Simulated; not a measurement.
# I4C2H4, a composed functional: a self-consistent calculation at fixed positions

Program: an electronic-structure code (development build), plane waves with its own PAW datasets. The cell is a known structure type with other elements put in, at an estimated volume, with no exact symmetry. It was generated, and needn't be a real material.

## Input

Lengths are in Å, energies in eV and positions fractional. Keys for the starting density, mixing and convergence are left out.

```yaml
crystal:
  lattice:
    - [-0.01465369, -6.48469341, 2.35302311]
    - [3.64699463, 0.01187128, 2.36289991]
    - [-3.64968446, 0.00406443, 7.09285876]
  atoms:
    - { symbol: I, position: [0.727057, 0.709064, 0.689985] }
    - { symbol: I, position: [0.727504, 0.199488, 0.197538] }
    - { symbol: I, position: [0.274373, 0.051442, 0.056727] }
    - { symbol: I, position: [0.271702, 0.548191, 0.55841] }
    - { symbol: C, position: [0.994617, 0.489555, 0.505666] }
    - { symbol: C, position: [0.004873, 0.001886, 0.996687] }
    - { symbol: H, position: [0.002606, 0.607266, 0.370541] }
    - { symbol: H, position: [0.007774, 0.099703, 0.883391] }
    - { symbol: H, position: [0.000948, 0.25747, 0.495733] }
    - { symbol: H, position: [0.998447, 0.772995, 0.984938] }
kpoints:
  mp_grid: { grid: [3, 4, 3], shift: [0.0, 0.0, 0.5] }
magnetization:
  spin_polarized: false
scf:
  occupations: { method: methfessel_paxton, width: 0.1096 }
  lower_state_search: "off"
hamiltonian:
  pseudopotentials: { kind: paw }
  xc: { exchange: { rpbe: 0.34, b88: 0.66 }, correlation: vwn5 }
basis:
  ecutwfc: 420
```

## Result

- Free energy: -30946.4998 eV per cell, -3094.6500 eV per atom (its zero depends on the PAW datasets)
- Energy extrapolated to zero smearing: -30946.4998 eV per cell
- Valence electrons: 80
- k-points at the start of the run: 19
- Spin: not polarised

Electrons near each atom are the smooth valence density's integral over a sphere (radii in Å: I 1.40, C 1.06, H 0.66). The spheres may overlap, only waves up to 11 Å⁻¹ are summed, and the values aren't ionic charges.

| Atom | Electrons |
|---|---|
| I 1 | 15.17 |
| I 2 | 15.13 |
| I 3 | 15.17 |
| I 4 | 15.16 |
| C 5 | 4.25 |
| C 6 | 4.42 |
| H 7 | 0.83 |
| H 8 | 1.08 |
| H 9 | 0.99 |
| H 10 | 0.98 |

Long-wave Fourier components of the smooth valence density, as its integral over the cell times exp(-iG·r), in electrons:

| h k l | d, Å | Re | Im |
|---|---|---|---|
| 0 0 1 | 7.591 | -0.57 | 0.10 |
| 1 0 0 | 6.489 | 1.98 | -0.04 |
| 1 0 1 | 5.847 | 0.35 | -0.62 |
| 1 0 -1 | 4.345 | -0.45 | -1.02 |
| 0 1 0 | 4.269 | 0.76 | -0.24 |
| 1 1 0 | 3.860 | -0.58 | 0.42 |
| 0 1 1 | 3.799 | 6.61 | -27.6 |
| 0 0 2 | 3.796 | 6.87 | -29.8 |
| 1 0 2 | 3.795 | 6.84 | -29.7 |
| 1 1 1 | 3.788 | 6.54 | -31.6 |
| 0 1 -1 | 3.648 | 52.4 | -0.21 |
| 2 0 1 | 3.359 | 0.72 | 0.36 |
| 1 -1 0 | 3.331 | 0.29 | 0.71 |
| 2 0 0 | 3.244 | -34.0 | 0.04 |

This state isn't known to be the ground state.
